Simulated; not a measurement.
# Zn4As4Nd4, PBE: a self-consistent calculation at fixed positions

Program: an electronic-structure code (development build), plane waves with its own PAW datasets. The cell is a known structure type with other elements put in, then strained and with its atoms displaced. It was generated, and needn't be a real material.

## Input

Lengths are in Å, energies in eV and positions fractional. Keys for the starting density, mixing and convergence are left out.

```yaml
crystal:
  lattice:
    - [3.833212, -0.002791, -0.029143]
    - [-0.002791, 3.800442, 0.05427]
    - [-0.127418, 0.237247, 16.640404]
  atoms:
    - { symbol: Zn, position: [0.270321, 0.725822, 0.197301] }
    - { symbol: Zn, position: [0.241349, 0.737461, 0.678725] }
    - { symbol: Zn, position: [0.735902, 0.287858, 0.8176] }
    - { symbol: Zn, position: [0.745398, 0.284256, 0.30961] }
    - { symbol: As, position: [0.230391, 0.268947, 0.009361] }
    - { symbol: As, position: [0.294562, 0.272816, 0.507536] }
    - { symbol: As, position: [0.756139, 0.73486, 0.007075] }
    - { symbol: As, position: [0.759537, 0.799772, 0.492311] }
    - { symbol: Nd, position: [0.272386, 0.769033, 0.372569] }
    - { symbol: Nd, position: [0.2475, 0.73635, 0.852217] }
    - { symbol: Nd, position: [0.761865, 0.225783, 0.634521] }
    - { symbol: Nd, position: [0.731584, 0.267232, 0.149273] }
kpoints:
  mp_grid: { grid: [5, 5, 1], shift: [0.5, 0.0, 0.5] }
magnetization:
  spin_polarized: false
scf:
  occupations: { method: fermi_dirac }
  lower_state_search: "off"
hamiltonian:
  pseudopotentials: { kind: paw }
  xc: pbe
basis:
  ecutwfc: 420
```

## Result

- Free energy: -62020.5345 eV per cell, -5168.3779 eV per atom (its zero depends on the PAW datasets)
- Energy extrapolated to zero smearing: -62019.4147 eV per cell
- Valence electrons: 164
- k-points at the start of the run: 13
- Spin: not polarised

Electrons near each atom are the smooth valence density's integral over a sphere (radii in Å: Zn 1.40, As 1.40, Nd 1.40). The spheres may overlap, only waves up to 11 Å⁻¹ are summed, and the values aren't ionic charges.

| Atom | Electrons |
|---|---|
| Zn 1 | 11.39 |
| Zn 2 | 11.38 |
| Zn 3 | 11.42 |
| Zn 4 | 11.36 |
| As 5 | 14.11 |
| As 6 | 14.27 |
| As 7 | 14.11 |
| As 8 | 14.26 |
| Nd 9 | 11.75 |
| Nd 10 | 11.69 |
| Nd 11 | 11.76 |
| Nd 12 | 11.76 |

Long-wave Fourier components of the smooth valence density, as its integral over the cell times exp(-iG·r), in electrons:

| h k l | d, Å | Re | Im |
|---|---|---|---|
| 0 0 1 | 16.634 | -3.04 | -1.96 |
| 0 0 2 | 8.317 | 15.1 | -2.33 |
| 0 0 3 | 5.545 | -2.72 | -0.06 |
| 0 0 4 | 4.159 | 13.5 | -3.37 |
| 1 0 0 | 3.833 | -3.90 | 0.59 |
| 0 1 0 | 3.799 | -6.37 | -0.03 |
| 1 0 -1 | 3.748 | 1.40 | -1.75 |
| 0 1 1 | 3.727 | -7.33 | -0.42 |
| 1 0 1 | 3.723 | 5.30 | 4.29 |
| 0 1 -1 | 3.681 | -6.91 | -2.00 |
| 1 0 -2 | 3.501 | -1.29 | 0.86 |
| 0 1 2 | 3.494 | -3.03 | -0.87 |
| 1 0 2 | 3.461 | 2.92 | -1.14 |
| 0 1 -2 | 3.419 | 10.8 | 0.93 |

This state isn't known to be the ground state.
